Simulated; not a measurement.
# Sc4Pd6Si4, PBE: a self-consistent calculation at fixed positions

Program: an electronic-structure code (development build), plane waves with its own PAW datasets. The cell is a known structure type with other elements put in, at an estimated volume. It was generated, and needn't be a real material.

## Input

Lengths are in Å, energies in eV and positions fractional. Keys for the starting density, mixing and convergence are left out.

```yaml
crystal:
  lattice:
    - [6.218799, 0.0, 0.0]
    - [0.0, 8.502558, 0.0]
    - [0.0, 0.0, 3.949831]
  atoms:
    - { symbol: Sc, position: [0.391, 0.16984, 0.0] }
    - { symbol: Sc, position: [0.609, 0.83016, 0.0] }
    - { symbol: Sc, position: [0.891, 0.33016, 0.0] }
    - { symbol: Sc, position: [0.109, 0.66984, 0.0] }
    - { symbol: Pd, position: [0.19141, 0.41333, 0.5] }
    - { symbol: Pd, position: [0.80859, 0.58667, 0.5] }
    - { symbol: Pd, position: [0.69141, 0.08667, 0.5] }
    - { symbol: Pd, position: [0.30859, 0.91333, 0.5] }
    - { symbol: Pd, position: [0.0, 0.0, 0.0] }
    - { symbol: Pd, position: [0.5, 0.5, 0.0] }
    - { symbol: Si, position: [0.0753, 0.1501, 0.5] }
    - { symbol: Si, position: [0.9247, 0.8499, 0.5] }
    - { symbol: Si, position: [0.5753, 0.3499, 0.5] }
    - { symbol: Si, position: [0.4247, 0.6501, 0.5] }
kpoints:
  mp_grid: { grid: [3, 2, 5], shift: [0.0, 0.0, 0.5] }
magnetization:
  spin_polarized: false
scf:
  occupations: { method: fermi_dirac }
  lower_state_search: "off"
hamiltonian:
  pseudopotentials: { kind: paw }
  xc: pbe
basis:
  ecutwfc: 420
```

## Result

- Free energy: -52936.1052 eV per cell, -3781.1504 eV per atom (its zero depends on the PAW datasets)
- Energy extrapolated to zero smearing: -52936.0318 eV per cell
- Valence electrons: 168
- k-points at the start of the run: 12
- Spin: not polarised

Electrons near each atom are the smooth valence density's integral over a sphere (radii in Å: Sc 1.40, Pd 1.40, Si 1.40). The spheres may overlap, only waves up to 11 Å⁻¹ are summed, and the values aren't ionic charges.

| Atom | Electrons |
|---|---|
| Sc 1 | 9.70 |
| Sc 2 | 9.70 |
| Sc 3 | 9.70 |
| Sc 4 | 9.70 |
| Pd 5 | 17.65 |
| Pd 6 | 17.65 |
| Pd 7 | 17.65 |
| Pd 8 | 17.65 |
| Pd 9 | 17.81 |
| Pd 10 | 17.81 |
| Si 11 | 4.03 |
| Si 12 | 4.03 |
| Si 13 | 4.03 |
| Si 14 | 4.03 |

Long-wave Fourier components of the smooth valence density, as its integral over the cell times exp(-iG·r), in electrons:

| h k l | d, Å | Re | Im |
|---|---|---|---|
| 1 1 0 | 5.019 | 3.97 | 0.00 |
| 1 -1 0 | 5.019 | 3.97 | 0.00 |
| 0 2 0 | 4.251 | 35.2 | 0.00 |
| 0 0 1 | 3.950 | -4.63 | 0.00 |
| 1 2 0 | 3.510 | 24.9 | 0.00 |
| 1 -2 0 | 3.510 | -24.9 | 0.00 |
| 2 0 0 | 3.109 | -3.50 | 0.00 |
| 1 1 1 | 3.104 | 26.5 | 0.00 |
| 1 1 -1 | 3.104 | 26.5 | 0.00 |
| 1 -1 1 | 3.104 | 26.5 | 0.00 |
| 1 -1 -1 | 3.104 | 26.5 | 0.00 |
| 2 1 0 | 2.920 | 2.62 | 0.00 |
| 2 -1 0 | 2.920 | -2.62 | 0.00 |
| 0 2 1 | 2.894 | -10.1 | 0.00 |

This state isn't known to be the ground state.
